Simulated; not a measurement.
# Zn4La2, r2SCAN: a self-consistent calculation at fixed positions

Program: an electronic-structure code (development build), plane waves with its own PAW datasets. The cell is a crystal's, with a point defect. It was generated, and needn't be a real material.

## Input

Lengths are in Å, energies in eV and positions fractional. Keys for the starting density, mixing and convergence are left out.

```yaml
crystal:
  lattice:
    - [-2.446124, 3.943034, 3.972444]
    - [4.774646, -0.041904, -0.029801]
    - [2.377897, 3.932224, -4.003]
  atoms:
    - { symbol: Zn, position: [0.236601, 0.166126, 0.889671] }
    - { symbol: Zn, position: [0.620695, 0.163594, 0.287612] }
    - { symbol: La, position: [0.782734, 0.847589, 0.094165] }
    - { symbol: Zn, position: [0.406531, 0.833908, 0.743953] }
    - { symbol: La, position: [0.793042, 0.550817, 0.68837] }
    - { symbol: Zn, position: [0.2071, 0.467757, 0.292366] }
kpoints:
  mp_grid: { grid: [3, 5, 3], shift: [0.5, 0.0, 0.0] }
magnetization:
  spin_polarized: false
scf:
  occupations: { method: fermi_dirac, width: 0.0102 }
  lower_state_search: "off"
hamiltonian:
  pseudopotentials: { kind: paw }
  xc: r2scan
basis:
  ecutwfc: 500
```

## Result

- Free energy: -25831.0182 eV per cell, -4305.1697 eV per atom (its zero depends on the PAW datasets)
- Energy extrapolated to zero smearing: -25831.0174 eV per cell
- Valence electrons: 70
- k-points at the start of the run: 23
- Spin: not polarised

Electrons near each atom are the smooth valence density's integral over a sphere (radii in Å: Zn 1.40, La 1.40). The spheres may overlap, only waves up to 11 Å⁻¹ are summed, and the values aren't ionic charges.

| Atom | Electrons |
|---|---|
| Zn 1 | 11.17 |
| Zn 2 | 11.24 |
| La 3 | 8.42 |
| Zn 4 | 11.20 |
| La 5 | 8.22 |
| Zn 6 | 10.88 |

Long-wave Fourier components of the smooth valence density, as its integral over the cell times exp(-iG·r), in electrons:

| h k l | d, Å | Re | Im |
|---|---|---|---|
| 0 0 1 | 5.615 | 6.14 | -0.33 |
| 1 0 0 | 5.571 | -9.22 | -4.13 |
| 1 -1 -1 | 4.115 | 1.85 | -4.92 |
| 1 -1 0 | 4.114 | -4.13 | 3.66 |
| 0 1 0 | 4.069 | 3.09 | -3.55 |
| 0 1 1 | 4.051 | -2.07 | 4.26 |
| 1 0 -1 | 3.973 | -4.66 | -1.25 |
| 1 0 1 | 3.937 | 9.31 | -6.02 |
| 2 -1 -1 | 2.867 | -13.6 | 1.96 |
| 2 -1 0 | 2.860 | 23.1 | -5.03 |
| 1 -1 -2 | 2.857 | 18.0 | -7.12 |
| 1 -1 1 | 2.857 | 19.1 | 1.97 |
| 0 1 -1 | 2.848 | 17.5 | -7.83 |
| 0 1 2 | 2.829 | 17.8 | 1.64 |

This state isn't known to be the ground state.
